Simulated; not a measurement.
# Sb2Fe2F4S4, r2SCAN: a self-consistent calculation at fixed positions

Program: an electronic-structure code (development build), plane waves with its own PAW datasets. The cell is a known structure type with other elements put in, at an estimated volume. It was generated, and needn't be a real material.

## Input

Lengths are in Å, energies in eV and positions fractional. Keys for the starting density, mixing and convergence are left out.

```yaml
crystal:
  lattice:
    - [0.0, 5.443147, 0.0]
    - [6.536001, -2.721574, 0.0]
    - [1.449498, 0.0, -5.858486]
  atoms:
    - { symbol: Sb, position: [0.18497, 0.0, 0.75] }
    - { symbol: Sb, position: [0.81503, 0.0, 0.25] }
    - { symbol: Fe, position: [0.5, 0.5, 0.0] }
    - { symbol: Fe, position: [0.0, 0.5, 0.5] }
    - { symbol: F, position: [0.7438, 0.3928, 0.8171] }
    - { symbol: F, position: [0.351, 0.6072, 0.6829] }
    - { symbol: F, position: [0.2562, 0.6072, 0.1829] }
    - { symbol: F, position: [0.649, 0.3928, 0.3171] }
    - { symbol: S, position: [0.1858, 0.1958, 0.0325] }
    - { symbol: S, position: [0.99, 0.8042, 0.4675] }
    - { symbol: S, position: [0.8142, 0.8042, 0.9675] }
    - { symbol: S, position: [0.01, 0.1958, 0.5325] }
kpoints:
  mp_grid: { grid: [4, 3, 3], shift: [0.5, 0.0, 0.0] }
magnetization:
  spin_polarized: false
scf:
  occupations: { method: fermi_dirac }
  lower_state_search: "off"
hamiltonian:
  pseudopotentials: { kind: paw }
  xc: r2scan
basis:
  ecutwfc: 500
```

## Result

- Free energy: -28826.7849 eV per cell, -2402.2321 eV per atom (its zero depends on the PAW datasets)
- Energy extrapolated to zero smearing: -28826.6741 eV per cell
- Valence electrons: 114
- k-points at the start of the run: 18
- Spin: not polarised

Electrons near each atom are the smooth valence density's integral over a sphere (radii in Å: Sb 1.40, Fe 1.40, F 0.96, S 1.32). The spheres may overlap, only waves up to 11 Å⁻¹ are summed, and the values aren't ionic charges.

| Atom | Electrons |
|---|---|
| Sb 1 | 13.57 |
| Sb 2 | 13.57 |
| Fe 3 | 15.64 |
| Fe 4 | 15.64 |
| F 5 | 6.65 |
| F 6 | 6.65 |
| F 7 | 6.65 |
| F 8 | 6.65 |
| S 9 | 5.78 |
| S 10 | 5.78 |
| S 11 | 5.78 |
| S 12 | 5.78 |

Long-wave Fourier components of the smooth valence density, as its integral over the cell times exp(-iG·r), in electrons:

| h k l | d, Å | Re | Im |
|---|---|---|---|
| 0 1 0 | 6.345 | -17.6 | 0.00 |
| 1 0 0 | 5.002 | 13.6 | 0.00 |
| 1 -1 0 | 5.002 | 13.6 | 0.00 |
| 1 0 1 | 3.996 | -11.3 | 0.00 |
| 1 -1 -1 | 3.996 | 11.3 | 0.00 |
| 1 -1 1 | 3.638 | 41.1 | 0.00 |
| 1 0 -1 | 3.638 | -41.1 | 0.00 |
| 1 1 0 | 3.340 | 23.4 | 0.00 |
| 1 -2 0 | 3.340 | 23.4 | 0.00 |
| 0 2 0 | 3.172 | 37.8 | 0.00 |
| 1 -2 -1 | 3.172 | -38.4 | 0.00 |
| 1 1 1 | 3.172 | 38.4 | 0.00 |
| 0 1 2 | 2.942 | -19.1 | 0.00 |
| 0 0 2 | 2.929 | -0.05 | 0.00 |

This state isn't known to be the ground state.
